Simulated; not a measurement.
# Cu4Pb2O4, a composed functional: a self-consistent calculation at fixed positions

Program: an electronic-structure code (development build), plane waves with its own PAW datasets. The cell matches entry 1535315 of the Crystallography Open Database, at 1.049 times its volume per atom.

## Input

Lengths are in Å, energies in eV and positions fractional. Keys for the starting density, mixing and convergence are left out.

```yaml
crystal:
  lattice:
    - [4.176924, 4.210909, 0.0]
    - [4.176924, -4.210909, 0.0]
    - [4.137962, 0.0, -4.496682]
  atoms:
    - { symbol: Cu, position: [0.0, 0.0, 0.0] }
    - { symbol: Cu, position: [0.0, 0.0, 0.5] }
    - { symbol: Pb, position: [0.3725, 0.6275, 0.75] }
    - { symbol: Pb, position: [0.6275, 0.3725, 0.25] }
    - { symbol: O, position: [0.3541, 0.9875, 0.7899] }
    - { symbol: O, position: [0.0125, 0.6459, 0.7101] }
    - { symbol: O, position: [0.6459, 0.0125, 0.2101] }
    - { symbol: O, position: [0.9875, 0.3541, 0.2899] }
    - { symbol: Cu, position: [0.5, 0.0, 0.0] }
    - { symbol: Cu, position: [0.0, 0.5, 0.5] }
kpoints:
  mp_grid: { grid: [4, 4, 4], shift: [0.5, 0.5, 0.5] }
magnetization:
  spin_polarized: false
scf:
  occupations: { method: fermi_dirac, width: 0.0139 }
  lower_state_search: "off"
hamiltonian:
  pseudopotentials: { kind: paw }
  xc:
    exchange: { pbe: { weight: 1.0, kappa: 0.93, mu: 0.2085 } }
    correlation: lda
basis:
  ecutwfc: 420
```

## Result

- Free energy: -52889.3574 eV per cell, -5288.9357 eV per atom (its zero depends on the PAW datasets)
- Energy extrapolated to zero smearing: -52889.3574 eV per cell
- Valence electrons: 128
- k-points at the start of the run: 20
- Spin: not polarised

Electrons near each atom are the smooth valence density's integral over a sphere (radii in Å: Cu 1.40, Pb 1.40, O 0.95). The spheres may overlap, only waves up to 11 Å⁻¹ are summed, and the values aren't ionic charges.

| Atom | Electrons |
|---|---|
| Cu 1 | 18.82 |
| Cu 2 | 18.82 |
| Pb 3 | 11.96 |
| Pb 4 | 11.96 |
| O 5 | 5.70 |
| O 6 | 5.70 |
| O 7 | 5.70 |
| O 8 | 5.70 |
| Cu 9 | 18.85 |
| Cu 10 | 18.85 |

Long-wave Fourier components of the smooth valence density, as the integral over the cell of the density times exp(-iG·r), in electrons:

| h k l | d, Å | Re | Im |
|---|---|---|---|
| 0 1 0 | 4.965 | 23.4 | 0.00 |
| 1 0 0 | 4.965 | 23.4 | 0.00 |
| 0 1 1 | 4.937 | 13.9 | 0.00 |
| 1 0 1 | 4.937 | -13.9 | 0.00 |
| 1 -1 0 | 4.211 | -14.5 | 0.00 |
| 1 -1 1 | 3.074 | -2.20 | 0.00 |
| 1 -1 -1 | 3.074 | 2.20 | 0.00 |
| 1 1 0 | 3.074 | 5.43 | 0.00 |
| 1 1 2 | 3.047 | 0.63 | 0.00 |
| 0 2 1 | 2.965 | 24.5 | 0.00 |
| 2 0 1 | 2.965 | -24.5 | 0.00 |
| 0 1 -1 | 2.682 | 47.3 | 0.00 |
| 1 0 -1 | 2.682 | -47.3 | 0.00 |
| 0 1 2 | 2.669 | 36.7 | 0.00 |

This state isn't known to be the ground state.
